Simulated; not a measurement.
# Na4Mg2Pb2, PBE: a self-consistent calculation at fixed positions

Program: an electronic-structure code (development build), plane waves with its own PAW datasets. The cell is a crystal's, with a point defect. It was generated, and needn't be a real material.

## Input

Lengths are in Å, energies in eV and positions fractional. Keys for the starting density, mixing and convergence are left out.

```yaml
crystal:
  lattice:
    - [5.004857, 0.00217, 0.01982]
    - [-2.500549, 4.36304, -0.026696]
    - [0.039451, -0.038579, 10.208077]
  atoms:
    - { symbol: Na, position: [0.307655, 0.683041, 0.575192] }
    - { symbol: Na, position: [0.669911, 0.338692, 0.072076] }
    - { symbol: Mg, position: [0.333231, 0.660392, 0.912212] }
    - { symbol: Na, position: [0.653217, 0.319578, 0.413905] }
    - { symbol: Mg, position: [0.977598, 0.957877, 0.248386] }
    - { symbol: Na, position: [0.010091, 0.021234, 0.734189] }
    - { symbol: Pb, position: [0.351121, 0.6935, 0.239766] }
    - { symbol: Pb, position: [0.628182, 0.329617, 0.748365] }
kpoints:
  mp_grid: { grid: [4, 4, 2], shift: [0.0, 0.5, 0.5] }
magnetization:
  spin_polarized: false
scf:
  occupations: { method: fermi_dirac }
  lower_state_search: "off"
hamiltonian:
  pseudopotentials: { kind: paw }
  xc: pbe
basis:
  ecutwfc: 420
```

## Result

- Free energy: -33606.4571 eV per cell, -4200.8071 eV per atom (its zero depends on the PAW datasets)
- Energy extrapolated to zero smearing: -33606.4275 eV per cell
- Valence electrons: 84
- k-points at the start of the run: 16
- Spin: not polarised

Electrons near each atom are the smooth valence density's integral over a sphere (radii in Å: Na 1.40, Mg 1.40, Pb 1.40). The spheres may overlap, only waves up to 11 Å⁻¹ are summed, and the values aren't ionic charges.

| Atom | Electrons |
|---|---|
| Na 1 | 8.27 |
| Na 2 | 8.29 |
| Mg 3 | 8.73 |
| Na 4 | 8.27 |
| Mg 5 | 8.91 |
| Na 6 | 8.43 |
| Pb 7 | 12.18 |
| Pb 8 | 12.13 |

Long-wave Fourier components of the smooth valence density, as its integral over the cell times exp(-iG·r), in electrons:

| h k l | d, Å | Re | Im |
|---|---|---|---|
| 0 0 1 | 10.208 | 0.79 | -0.19 |
| 0 0 2 | 5.104 | -21.5 | -1.33 |
| 0 1 0 | 4.364 | -7.70 | 2.29 |
| 1 0 0 | 4.343 | -12.2 | -1.51 |
| 1 -1 0 | 4.340 | -9.66 | -2.26 |
| 0 1 -1 | 4.024 | -10.4 | 2.55 |
| 1 -1 1 | 4.009 | 4.19 | 2.58 |
| 0 1 1 | 4.002 | 5.24 | -1.34 |
| 1 0 1 | 4.001 | -2.10 | -0.65 |
| 1 0 -1 | 3.992 | -1.07 | 1.43 |
| 1 -1 -1 | 3.979 | -3.19 | 0.57 |
| 0 0 3 | 3.402 | 0.61 | 1.20 |
| 0 1 -2 | 3.329 | -15.2 | 0.37 |
| 1 -1 2 | 3.324 | -15.7 | 0.33 |

This state isn't known to be the ground state.
